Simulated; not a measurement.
# Ir2I6, r2SCAN: a self-consistent calculation at fixed positions

Program: an electronic-structure code (development build), plane waves with its own PAW datasets. The cell is a known structure type with other elements put in, at an estimated volume. It was generated, and needn't be a real material.

## Input

Lengths are in Å, energies in eV and positions fractional. Keys for the starting density, mixing and convergence are left out.

```yaml
crystal:
  lattice:
    - [0.0, -4.082294, 6.016206]
    - [3.308071, -2.392005, -6.016206]
    - [4.681449, 2.392005, 6.016206]
  atoms:
    - { symbol: Ir, position: [0.0, 0.0, 0.0] }
    - { symbol: Ir, position: [0.5, 0.5, 0.5] }
    - { symbol: I, position: [0.417, 0.917, 0.75] }
    - { symbol: I, position: [0.083, 0.25, 0.75] }
    - { symbol: I, position: [0.75, 0.583, 0.75] }
    - { symbol: I, position: [0.583, 0.083, 0.25] }
    - { symbol: I, position: [0.917, 0.75, 0.25] }
    - { symbol: I, position: [0.25, 0.417, 0.25] }
kpoints:
  mp_grid: { grid: [3, 3, 3], shift: [0.0, 0.0, 0.0] }
magnetization:
  spin_polarized: false
scf:
  occupations: { method: methfessel_paxton, width: 0.0183 }
  lower_state_search: "off"
hamiltonian:
  pseudopotentials: { kind: paw }
  xc: r2scan
basis:
  ecutwfc: 500
```

## Result

- Free energy: -69063.2119 eV per cell, -8632.9015 eV per atom (its zero depends on the PAW datasets)
- Energy extrapolated to zero smearing: -69063.2119 eV per cell
- Valence electrons: 136
- k-points at the start of the run: 6
- Spin: not polarised

Electrons near each atom are the smooth valence density's integral over a sphere (radii in Å: Ir 1.40, I 1.40). The spheres may overlap, only waves up to 11 Å⁻¹ are summed, and the values aren't ionic charges.

| Atom | Electrons |
|---|---|
| Ir 1 | 15.42 |
| Ir 2 | 15.42 |
| I 3 | 14.95 |
| I 4 | 14.95 |
| I 5 | 14.95 |
| I 6 | 14.95 |
| I 7 | 14.95 |
| I 8 | 14.95 |

Long-wave Fourier components of the smooth valence density, as the integral over the cell of the density times exp(-iG·r), in electrons:

| h k l | d, Å | Re | Im |
|---|---|---|---|
| 1 0 1 | 5.357 | 28.0 | 0.00 |
| 0 1 -1 | 5.357 | 28.0 | 0.00 |
| 1 -1 0 | 5.357 | 28.0 | 0.00 |
| 1 0 -1 | 3.962 | 24.3 | 0.00 |
| 1 -1 2 | 3.962 | 24.3 | 0.00 |
| 0 1 1 | 3.962 | 24.3 | 0.00 |
| 2 -1 1 | 3.635 | -11.7 | 0.00 |
| 1 1 0 | 3.635 | -11.7 | 0.00 |
| 1 -2 1 | 3.635 | -11.7 | 0.00 |
| 0 0 2 | 3.399 | -44.3 | 0.00 |
| 2 -1 0 | 3.206 | 55.2 | 0.00 |
| 1 1 -1 | 3.206 | -55.2 | 0.00 |
| 2 -1 2 | 3.206 | -55.2 | 0.00 |
| 1 1 1 | 3.206 | 55.2 | 0.00 |

This state isn't known to be the ground state.
